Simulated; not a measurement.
# Cr2Cl4, r2SCAN: a self-consistent calculation at fixed positions

Program: an electronic-structure code (development build), plane waves with its own PAW datasets. The cell is a known structure type with other elements put in, at an estimated volume. It was generated, and needn't be a real material.

## Input

Lengths are in Å, energies in eV and positions fractional. Keys for the starting density, mixing and convergence are left out.

```yaml
crystal:
  lattice:
    - [5.94343436, 0.0, 0.0]
    - [0.0, 5.94343436, 0.0]
    - [0.0, 0.0, 3.90692654]
  atoms:
    - { symbol: Cr, position: [0.0, 0.0, 0.0], spin: 4.0 }
    - { symbol: Cr, position: [0.5, 0.5, 0.5], spin: 4.0 }
    - { symbol: Cl, position: [0.304, 0.304, 0.0] }
    - { symbol: Cl, position: [0.696, 0.696, 0.0] }
    - { symbol: Cl, position: [0.804, 0.196, 0.5] }
    - { symbol: Cl, position: [0.196, 0.804, 0.5] }
kpoints:
  mp_grid: { grid: [3, 3, 5], shift: [0.0, 0.0, 0.0] }
magnetization:
  spin_polarized: true
scf:
  occupations: { method: fermi_dirac }
hamiltonian:
  pseudopotentials: { kind: paw }
  xc: r2scan
basis:
  ecutwfc: 500
```

## Result

- Free energy: -11107.5138 eV per cell, -1851.2523 eV per atom (its zero depends on the PAW datasets)
- Energy extrapolated to zero smearing: -11107.4678 eV per cell
- Valence electrons: 56
- k-points at the start of the run: 9
- Spin: collinear
- Total spin moment of the cell: about 8.0 μB

Electrons near each atom are the smooth valence density's integral over a sphere (radii in Å: Cr 1.40, Cl 1.28). The spheres may overlap, only waves up to 11 Å⁻¹ are summed, and the values aren't ionic charges. The spin moments are the program's own, from other spheres that don't overlap.

| Atom | Electrons | Spin moment, μB |
|---|---|---|
| Cr 1 | 12.83 | 3.62 |
| Cr 2 | 12.83 | 3.62 |
| Cl 3 | 6.25 | -0.02 |
| Cl 4 | 6.25 | -0.02 |
| Cl 5 | 6.25 | -0.02 |
| Cl 6 | 6.25 | -0.02 |

Long-wave Fourier components of the smooth valence density, as the integral over the cell of the density times exp(-iG·r), in electrons:

| h k l | d, Å | Re | Im |
|---|---|---|---|
| 1 1 0 | 4.203 | 24.1 | 0.00 |
| 1 -1 0 | 4.203 | 24.1 | 0.00 |
| 0 1 1 | 3.265 | 14.4 | 0.00 |
| 0 1 -1 | 3.265 | 14.4 | 0.00 |
| 1 0 1 | 3.265 | 14.4 | 0.00 |
| 1 0 -1 | 3.265 | 14.4 | 0.00 |
| 0 2 0 | 2.972 | 7.93 | 0.00 |
| 2 0 0 | 2.972 | 7.93 | 0.00 |
| 1 1 1 | 2.861 | -11.6 | 0.00 |
| 1 1 -1 | 2.861 | -11.6 | 0.00 |
| 1 -1 1 | 2.861 | 11.6 | 0.00 |
| 1 -1 -1 | 2.861 | 11.6 | 0.00 |
| 1 2 0 | 2.658 | 6.84 | 0.00 |
| 1 -2 0 | 2.658 | -6.84 | 0.00 |

This state isn't known to be the ground state.
